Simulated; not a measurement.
# Os3LaGa2, r2SCAN0: a self-consistent calculation at fixed positions

Program: an electronic-structure code (development build), plane waves with its own PAW datasets. The cell is a known structure type with other elements put in, then strained and with its atoms displaced. It was generated, and needn't be a real material.

## Input

Lengths are in Å, energies in eV and positions fractional. Keys for the starting density, mixing and convergence are left out.

```yaml
crystal:
  lattice:
    - [5.590144, -0.005165, -0.053991]
    - [-2.799545, 4.71597, 0.064403]
    - [-0.03774, 0.030193, 3.879018]
  atoms:
    - { symbol: Os, position: [0.500793, 0.000606, 0.494617] }
    - { symbol: Os, position: [0.512377, 0.527258, 0.494852] }
    - { symbol: Os, position: [0.045174, 0.510352, 0.434648] }
    - { symbol: La, position: [0.978539, 0.961305, 0.02338] }
    - { symbol: Ga, position: [0.360767, 0.677724, 0.0281] }
    - { symbol: Ga, position: [0.642831, 0.362471, 0.997912] }
kpoints:
  mp_grid: { grid: [2, 3, 3], shift: [0, 0, 0] }
magnetization:
  spin_polarized: false
scf:
  occupations: { method: fermi_dirac }
hamiltonian:
  pseudopotentials: { kind: paw }
  xc: r2scan0
basis:
  ecutwfc: 500
```

## Result

The hybrid ran on the mesh above. Its free energy and density were then corrected to a 4×4×5 mesh, by adding the change that an r2SCAN run showed between the two meshes.

- Free energy: -48022.3712 eV per cell, -8003.7285 eV per atom (its zero depends on the PAW datasets)
- Valence electrons: 85
- k-points at the start of the run: 10
- Spin: not polarised

Electrons near each atom are the smooth valence density's integral over a sphere (radii in Å: Os 1.40, La 1.40, Ga 1.40). The spheres may overlap, only waves up to 11 Å⁻¹ are summed, and the values aren't ionic charges.

| Atom | Electrons |
|---|---|
| Os 1 | 15.10 |
| Os 2 | 15.33 |
| Os 3 | 15.15 |
| La 4 | 8.24 |
| Ga 5 | 13.26 |
| Ga 6 | 12.73 |

Long-wave Fourier components of the smooth valence density, as its integral over the cell times exp(-iG·r), in electrons:

| h k l | d, Å | Re | Im |
|---|---|---|---|
| 1 -1 0 | 4.811 | -12.0 | 2.43 |
| 1 0 0 | 4.804 | -20.1 | -1.37 |
| 0 1 0 | 4.713 | -17.5 | 6.19 |
| 0 0 1 | 3.878 | -6.90 | -7.89 |
| 1 -1 -1 | 3.056 | 4.39 | -7.68 |
| 1 0 -1 | 3.030 | 5.07 | 5.02 |
| 0 1 1 | 3.018 | 4.20 | 3.76 |
| 1 0 1 | 3.005 | 0.28 | -0.20 |
| 1 -1 1 | 2.984 | 8.90 | -0.19 |
| 0 1 -1 | 2.972 | -0.01 | -3.72 |
| 2 -1 0 | 2.795 | 12.0 | 5.74 |
| 1 -2 0 | 2.741 | 11.1 | -0.59 |
| 1 1 0 | 2.737 | 12.0 | -0.20 |
| 2 -2 0 | 2.406 | 9.73 | -5.17 |

This state isn't known to be the ground state.
